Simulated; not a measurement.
# Eu2Si2K2S8, PBE: a self-consistent calculation at fixed positions

Program: an electronic-structure code (development build), plane waves with its own PAW datasets. The cell matches entry 4319634 of the Crystallography Open Database, at 1.000 times its volume per atom.

## Input

Lengths are in Å, energies in eV and positions fractional. Keys for the starting density, mixing and convergence are left out.

```yaml
crystal:
  lattice:
    - [6.426175, 0.0, 0.0]
    - [0.0, 6.582179, 0.0]
    - [-2.622931, 0.0, 8.154792]
  atoms:
    - { symbol: Eu, position: [0.27007, 0.21137, 0.44926] }
    - { symbol: Eu, position: [0.72993, 0.71137, 0.55074] }
    - { symbol: Si, position: [0.7165, 0.1785, 0.32] }
    - { symbol: Si, position: [0.2835, 0.6785, 0.68] }
    - { symbol: K, position: [0.2251, 0.1914, 0.934] }
    - { symbol: K, position: [0.7749, 0.6914, 0.066] }
    - { symbol: S, position: [0.4811, 0.9418, 0.7095] }
    - { symbol: S, position: [0.5189, 0.4418, 0.2905] }
    - { symbol: S, position: [0.5205, 0.4424, 0.7267] }
    - { symbol: S, position: [0.4795, 0.9424, 0.2733] }
    - { symbol: S, position: [0.9116, 0.1777, 0.1645] }
    - { symbol: S, position: [0.0884, 0.6777, 0.8355] }
    - { symbol: S, position: [0.0858, 0.6324, 0.4343] }
    - { symbol: S, position: [0.9142, 0.1324, 0.5657] }
kpoints:
  mp_grid: { grid: [3, 3, 3], shift: [0.0, 0.0, 0.5] }
magnetization:
  spin_polarized: false
scf:
  occupations: { method: fermi_dirac, width: 0.0277 }
  lower_state_search: "off"
hamiltonian:
  pseudopotentials: { kind: paw }
  xc: pbe
basis:
  ecutwfc: 420
```

## Result

- Free energy: -29101.8596 eV per cell, -2078.7043 eV per atom (its zero depends on the PAW datasets)
- Energy extrapolated to zero smearing: -29101.8470 eV per cell
- Valence electrons: 108
- k-points at the start of the run: 10
- Spin: not polarised

Electrons near each atom are the smooth valence density's integral over a sphere (radii in Å: Eu 1.40, Si 1.40, K 1.40, S 1.32). The spheres may overlap, only waves up to 11 Å⁻¹ are summed, and the values aren't ionic charges.

| Atom | Electrons |
|---|---|
| Eu 1 | 14.69 |
| Eu 2 | 14.69 |
| Si 3 | 4.24 |
| Si 4 | 4.24 |
| K 5 | 7.82 |
| K 6 | 7.82 |
| S 7 | 5.47 |
| S 8 | 5.47 |
| S 9 | 5.45 |
| S 10 | 5.45 |
| S 11 | 5.45 |
| S 12 | 5.45 |
| S 13 | 5.45 |
| S 14 | 5.45 |

Long-wave Fourier components of the smooth valence density, as the integral over the cell of the density times exp(-iG·r), in electrons:

| h k l | d, Å | Re | Im |
|---|---|---|---|
| 0 0 1 | 8.155 | -25.9 | 0.00 |
| 1 0 0 | 6.117 | -5.18 | 0.00 |
| 1 0 -1 | 5.824 | 2.04 | 0.00 |
| 0 1 1 | 5.122 | -11.3 | -3.15 |
| 0 1 -1 | 5.122 | 11.3 | 3.15 |
| 1 1 0 | 4.481 | -24.7 | -5.94 |
| 1 -1 0 | 4.481 | 24.7 | -5.94 |
| 1 1 -1 | 4.362 | 10.2 | -0.90 |
| 1 -1 -1 | 4.362 | -10.2 | -0.90 |
| 1 0 1 | 4.302 | 8.52 | 0.00 |
| 0 0 2 | 4.077 | 12.5 | 0.00 |
| 1 0 -2 | 4.006 | -11.9 | 0.00 |
| 1 1 1 | 3.601 | 7.74 | -0.17 |
| 1 -1 1 | 3.601 | -7.74 | -0.17 |

This state isn't known to be the ground state. Spin polarisation was switched off, and a magnetic state may lie much lower.
